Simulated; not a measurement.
# Si2S2Zr2, r2SCAN: a self-consistent calculation at fixed positions

Program: an electronic-structure code (development build), plane waves with its own PAW datasets. The cell is a slab in vacuum. It was generated, and needn't be a real material.

## Input

Lengths are in Å, energies in eV and positions fractional. Keys for the starting density, mixing and convergence are left out.

```yaml
crystal:
  lattice:
    - [8.030596, 0.0, 0.0]
    - [0.061081, -3.558505, 0.0]
    - [0.0, 0.0, 18.92034653]
  atoms:
    - { symbol: Si, position: [0.977117, 0.033267, 0.55074819] }
    - { symbol: Si, position: [0.016464, 0.4684, 0.44925181] }
    - { symbol: S, position: [0.675203, 0.526654, 0.54152044] }
    - { symbol: S, position: [0.378692, 0.992589, 0.453777] }
    - { symbol: Zr, position: [0.296156, 0.527179, 0.53247088] }
    - { symbol: Zr, position: [0.731902, 0.042848, 0.45727884] }
kpoints:
  mp_grid: { grid: [3, 5, 1], shift: [0.5, 0.5, 0.0] }
magnetization:
  spin_polarized: false
scf:
  occupations: { method: gaussian, width: 0.0245 }
  lower_state_search: "off"
hamiltonian:
  pseudopotentials: { kind: paw }
  xc: r2scan
efield:
  axis: 3
  dipole_correction: true
  amplitude: 0.234
basis:
  ecutwfc: 500
```

## Result

- Free energy: -11480.6467 eV per cell, -1913.4411 eV per atom (its zero depends on the PAW datasets)
- Energy extrapolated to zero smearing: -11480.6467 eV per cell
- Valence electrons: 44
- k-points at the start of the run: 8
- Spin: not polarised

Electrons near each atom are the smooth valence density's integral over a sphere (radii in Å: Si 1.40, S 1.32, Zr 1.40). The spheres may overlap, only waves up to 11 Å⁻¹ are summed, and the values aren't ionic charges.

| Atom | Electrons |
|---|---|
| Si 1 | 3.11 |
| Si 2 | 3.18 |
| S 3 | 5.45 |
| S 4 | 5.49 |
| Zr 5 | 10.01 |
| Zr 6 | 10.10 |

Long-wave Fourier components of the smooth valence density, as its integral over the cell times exp(-iG·r), in electrons:

| h k l | d, Å | Re | Im |
|---|---|---|---|
| 0 0 1 | 18.920 | -41.5 | -0.96 |
| 0 0 2 | 9.460 | 34.7 | 1.62 |
| 1 0 0 | 8.029 | -3.71 | 1.58 |
| 1 0 1 | 7.391 | 5.74 | -1.19 |
| 1 0 -1 | 7.391 | 1.72 | -1.56 |
| 0 0 3 | 6.307 | -25.4 | -1.85 |
| 1 0 2 | 6.122 | -7.55 | 0.53 |
| 1 0 -2 | 6.122 | 0.11 | 1.13 |
| 1 0 3 | 4.960 | 8.78 | 0.22 |
| 1 0 -3 | 4.960 | -1.82 | -0.38 |
| 0 0 4 | 4.730 | 15.8 | 1.63 |
| 1 0 4 | 4.075 | -9.23 | -0.87 |
| 1 0 -4 | 4.075 | 3.46 | -0.53 |
| 2 0 0 | 4.015 | -12.1 | 3.31 |

This state isn't known to be the ground state.
